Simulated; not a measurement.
# La3B3Al6Ru6, BLYP: a self-consistent calculation at fixed positions

Program: an electronic-structure code (development build), plane waves with its own PAW datasets. The cell is a slab in vacuum. It was generated, and needn't be a real material.

## Input

Lengths are in Å, energies in eV and positions fractional. Keys for the starting density, mixing and convergence are left out.

```yaml
crystal:
  lattice:
    - [5.555703, 0.0, 0.0]
    - [-0.05433, -4.18863, 0.0]
    - [0.0, 0.0, 27.39366501]
  atoms:
    - { symbol: La, position: [0.503808, 0.001094, 0.31289659] }
    - { symbol: La, position: [0.493671, 0.981647, 0.46315442] }
    - { symbol: La, position: [0.497717, 0.974303, 0.61418045] }
    - { symbol: B, position: [0.00234, 0.992942, 0.31029072] }
    - { symbol: B, position: [0.002819, 0.98381, 0.46301132] }
    - { symbol: B, position: [0.99532, 0.977871, 0.61269525] }
    - { symbol: Al, position: [0.252101, 0.490362, 0.38866342] }
    - { symbol: Al, position: [0.246391, 0.486115, 0.53759571] }
    - { symbol: Al, position: [0.253729, 0.465196, 0.68970928] }
    - { symbol: Al, position: [0.747692, 0.496659, 0.38620591] }
    - { symbol: Al, position: [0.7479, 0.490296, 0.53807772] }
    - { symbol: Al, position: [0.744359, 0.469046, 0.68915648] }
    - { symbol: Ru, position: [0.991134, 0.499219, 0.31165842] }
    - { symbol: Ru, position: [0.001433, 0.485606, 0.46282529] }
    - { symbol: Ru, position: [0.990628, 0.470922, 0.61220872] }
    - { symbol: Ru, position: [0.006467, 0.9925, 0.38821981] }
    - { symbol: Ru, position: [0.993818, 0.990451, 0.53800994] }
    - { symbol: Ru, position: [0.995097, 0.980809, 0.68816384] }
kpoints:
  mp_grid: { grid: [3, 4, 1], shift: [0.0, 0.0, 0.0] }
magnetization:
  spin_polarized: false
scf:
  occupations: { method: fermi_dirac }
  lower_state_search: "off"
hamiltonian:
  pseudopotentials: { kind: paw }
  xc: blyp
efield:
  axis: 3
  dipole_correction: true
basis:
  ecutwfc: 420
```

## Result

- Free energy: -57880.5192 eV per cell, -3215.5844 eV per atom (its zero depends on the PAW datasets)
- Energy extrapolated to zero smearing: -57880.3392 eV per cell
- Valence electrons: 156
- k-points at the start of the run: 7
- Spin: not polarised

Electrons near each atom are the smooth valence density's integral over a sphere (radii in Å: La 1.40, B 1.15, Al 1.40, Ru 1.40). The spheres may overlap, only waves up to 11 Å⁻¹ are summed, and the values aren't ionic charges.

| Atom | Electrons |
|---|---|
| La 1 | 8.21 |
| La 2 | 8.29 |
| La 3 | 8.29 |
| B 4 | 2.96 |
| B 5 | 3.28 |
| B 6 | 3.27 |
| Al 7 | 2.56 |
| Al 8 | 2.57 |
| Al 9 | 2.22 |
| Al 10 | 2.54 |
| Al 11 | 2.59 |
| Al 12 | 2.27 |
| Ru 13 | 15.32 |
| Ru 14 | 15.62 |
| Ru 15 | 15.61 |
| Ru 16 | 15.57 |
| Ru 17 | 15.66 |
| Ru 18 | 15.33 |

Long-wave Fourier components of the smooth valence density, as its integral over the cell times exp(-iG·r), in electrons:

| h k l | d, Å | Re | Im |
|---|---|---|---|
| 0 0 1 | 27.394 | -109 | -3.74 |
| 0 0 2 | 13.697 | 16.7 | 1.12 |
| 0 0 3 | 9.131 | 32.4 | 4.27 |
| 0 0 4 | 6.848 | -15.5 | -3.30 |
| 1 0 0 | 5.555 | 65.8 | 1.61 |
| 0 0 5 | 5.479 | -16.1 | -6.14 |
| 1 0 1 | 5.444 | -46.7 | 1.71 |
| 1 0 -1 | 5.444 | -45.4 | -3.11 |
| 1 0 2 | 5.148 | 8.65 | -1.95 |
| 1 0 -2 | 5.148 | 5.85 | 0.12 |
| 1 0 3 | 4.746 | 11.9 | -0.83 |
| 1 0 -3 | 4.746 | 15.8 | 3.46 |
| 0 0 6 | 4.566 | 14.9 | 15.5 |
| 1 0 4 | 4.314 | -4.84 | 1.63 |

This state isn't known to be the ground state.
